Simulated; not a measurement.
# Ga2Ti6, PBE: a self-consistent calculation at fixed positions

Program: an electronic-structure code (development build), plane waves with its own PAW datasets. The cell matches entry 1523233 of the Crystallography Open Database, at 0.996 times its volume per atom.

## Input

Lengths are in Å, energies in eV and positions fractional. Keys for the starting density, mixing and convergence are left out.

```yaml
crystal:
  lattice:
    - [5.733323, 0.0, 0.0]
    - [-2.866661, 4.965205, 0.0]
    - [0.0, 0.0, 4.627995]
  atoms:
    - { symbol: Ga, position: [0.3333, 0.6667, 0.25] }
    - { symbol: Ga, position: [0.6666, 0.3333, 0.75] }
    - { symbol: Ti, position: [0.833, 0.666, 0.25] }
    - { symbol: Ti, position: [0.167, 0.833, 0.75] }
    - { symbol: Ti, position: [0.334, 0.167, 0.25] }
    - { symbol: Ti, position: [0.167, 0.334, 0.75] }
    - { symbol: Ti, position: [0.833, 0.167, 0.25] }
    - { symbol: Ti, position: [0.666, 0.833, 0.75] }
kpoints:
  mp_grid: { grid: [4, 4, 4], shift: [0.0, 0.0, 0.5] }
magnetization:
  spin_polarized: false
scf:
  occupations: { method: fermi_dirac }
  lower_state_search: "off"
hamiltonian:
  pseudopotentials: { kind: paw }
  xc: pbe
basis:
  ecutwfc: 420
```

## Result

- Free energy: -22566.6721 eV per cell, -2820.8340 eV per atom (its zero depends on the PAW datasets)
- Energy extrapolated to zero smearing: -22566.5457 eV per cell
- Valence electrons: 98
- k-points at the start of the run: 14
- Spin: not polarised

Electrons near each atom are the smooth valence density's integral over a sphere (radii in Å: Ga 1.40, Ti 1.40). The spheres may overlap, only waves up to 11 Å⁻¹ are summed, and the values aren't ionic charges.

| Atom | Electrons |
|---|---|
| Ga 1 | 12.28 |
| Ga 2 | 12.28 |
| Ti 3 | 10.94 |
| Ti 4 | 10.94 |
| Ti 5 | 10.94 |
| Ti 6 | 10.94 |
| Ti 7 | 10.94 |
| Ti 8 | 10.94 |

Long-wave Fourier components of the smooth valence density, as its integral over the cell times exp(-iG·r), in electrons:

| h k l | d, Å | Re | Im |
|---|---|---|---|
| 0 1 0 | 4.965 | -1.52 | 0.00 |
| 1 0 0 | 4.965 | -1.53 | 0.00 |
| 1 -1 0 | 4.965 | -1.53 | 0.00 |
| 0 1 1 | 3.385 | 2.89 | 0.00 |
| 0 1 -1 | 3.385 | -2.89 | 0.00 |
| 1 0 1 | 3.385 | -2.88 | -0.01 |
| 1 0 -1 | 3.385 | 2.88 | 0.01 |
| 1 -1 1 | 3.385 | 2.88 | 0.01 |
| 1 -1 -1 | 3.385 | -2.88 | -0.01 |
| 1 1 0 | 2.867 | 3.84 | 0.01 |
| 1 -2 0 | 2.867 | 3.84 | 0.01 |
| 2 -1 0 | 2.867 | 3.84 | 0.01 |
| 0 2 0 | 2.483 | -26.6 | 0.00 |
| 2 0 0 | 2.483 | -26.6 | -0.01 |

This state isn't known to be the ground state.
